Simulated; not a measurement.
# O4Cl4Ti4, PBE: a self-consistent calculation at fixed positions

Program: an electronic-structure code (development build), plane waves with its own PAW datasets. The cell matches entry 1534961 of the Crystallography Open Database, at 1.000 times its volume per atom.

## Input

Lengths are in Å, energies in eV and positions fractional. Keys for the starting density, mixing and convergence are left out.

```yaml
crystal:
  lattice:
    - [7.57319595, 0.0, 0.0]
    - [0.0, 3.36153085, 0.0]
    - [0.0, 0.0, 8.04627066]
  atoms:
    - { symbol: O, position: [0.375, 0.75, 0.9446] }
    - { symbol: O, position: [0.875, 0.75, 0.9446] }
    - { symbol: O, position: [0.125, 0.25, 0.0554] }
    - { symbol: O, position: [0.625, 0.25, 0.0554] }
    - { symbol: Cl, position: [0.125, 0.25, 0.66804] }
    - { symbol: Cl, position: [0.625, 0.25, 0.66804] }
    - { symbol: Cl, position: [0.375, 0.75, 0.33196] }
    - { symbol: Cl, position: [0.875, 0.75, 0.33196] }
    - { symbol: Ti, position: [0.125, 0.75, 0.88068] }
    - { symbol: Ti, position: [0.625, 0.75, 0.88068] }
    - { symbol: Ti, position: [0.375, 0.25, 0.11932] }
    - { symbol: Ti, position: [0.875, 0.25, 0.11932] }
kpoints:
  mp_grid: { grid: [3, 5, 3], shift: [0.0, 0.0, 0.0] }
magnetization:
  spin_polarized: true
scf:
  occupations: { method: fermi_dirac }
hamiltonian:
  pseudopotentials: { kind: paw }
  xc: pbe
basis:
  ecutwfc: 420
```

## Result

- Free energy: -16604.0326 eV per cell, -1383.6694 eV per atom (its zero depends on the PAW datasets)
- Energy extrapolated to zero smearing: -16603.9119 eV per cell
- Valence electrons: 100
- k-points at the start of the run: 12
- Spin: collinear
- Total spin moment of the cell: about 4.0 μB

Electrons near each atom are the smooth valence density's integral over a sphere (radii in Å: O 0.95, Cl 1.28, Ti 1.40). The spheres may overlap, only waves up to 11 Å⁻¹ are summed, and the values aren't ionic charges. The spin moments are the program's own, from other spheres that don't overlap.

| Atom | Electrons | Spin moment, μB |
|---|---|---|
| O 1 | 5.76 | 0.00 |
| O 2 | 5.76 | 0.00 |
| O 3 | 5.76 | 0.00 |
| O 4 | 5.76 | 0.00 |
| Cl 5 | 6.27 | 0.01 |
| Cl 6 | 6.27 | 0.01 |
| Cl 7 | 6.27 | 0.01 |
| Cl 8 | 6.27 | 0.01 |
| Ti 9 | 11.33 | 0.64 |
| Ti 10 | 11.33 | 0.64 |
| Ti 11 | 11.33 | 0.64 |
| Ti 12 | 11.33 | 0.64 |

Long-wave Fourier components of the smooth valence density, as its integral over the cell times exp(-iG·r), in electrons:

| h k l | d, Å | Re | Im |
|---|---|---|---|
| 0 0 1 | 8.046 | 41.1 | 0.00 |
| 0 0 2 | 4.023 | 8.37 | 0.00 |
| 2 0 1 | 3.426 | 29.5 | 0.00 |
| 2 0 -1 | 3.426 | -29.5 | 0.00 |
| 0 1 1 | 3.102 | -13.5 | 0.00 |
| 0 1 -1 | 3.102 | 13.5 | 0.00 |
| 2 0 2 | 2.757 | 5.80 | 0.00 |
| 2 0 -2 | 2.757 | -5.80 | 0.00 |
| 0 0 3 | 2.682 | 3.55 | 0.00 |
| 0 1 2 | 2.580 | -45.1 | 0.00 |
| 0 1 -2 | 2.580 | 45.1 | 0.00 |
| 2 1 0 | 2.514 | -1.11 | 0.00 |
| 2 -1 0 | 2.514 | 1.11 | 0.00 |
| 2 1 1 | 2.400 | 7.82 | 0.00 |

This state isn't known to be the ground state.
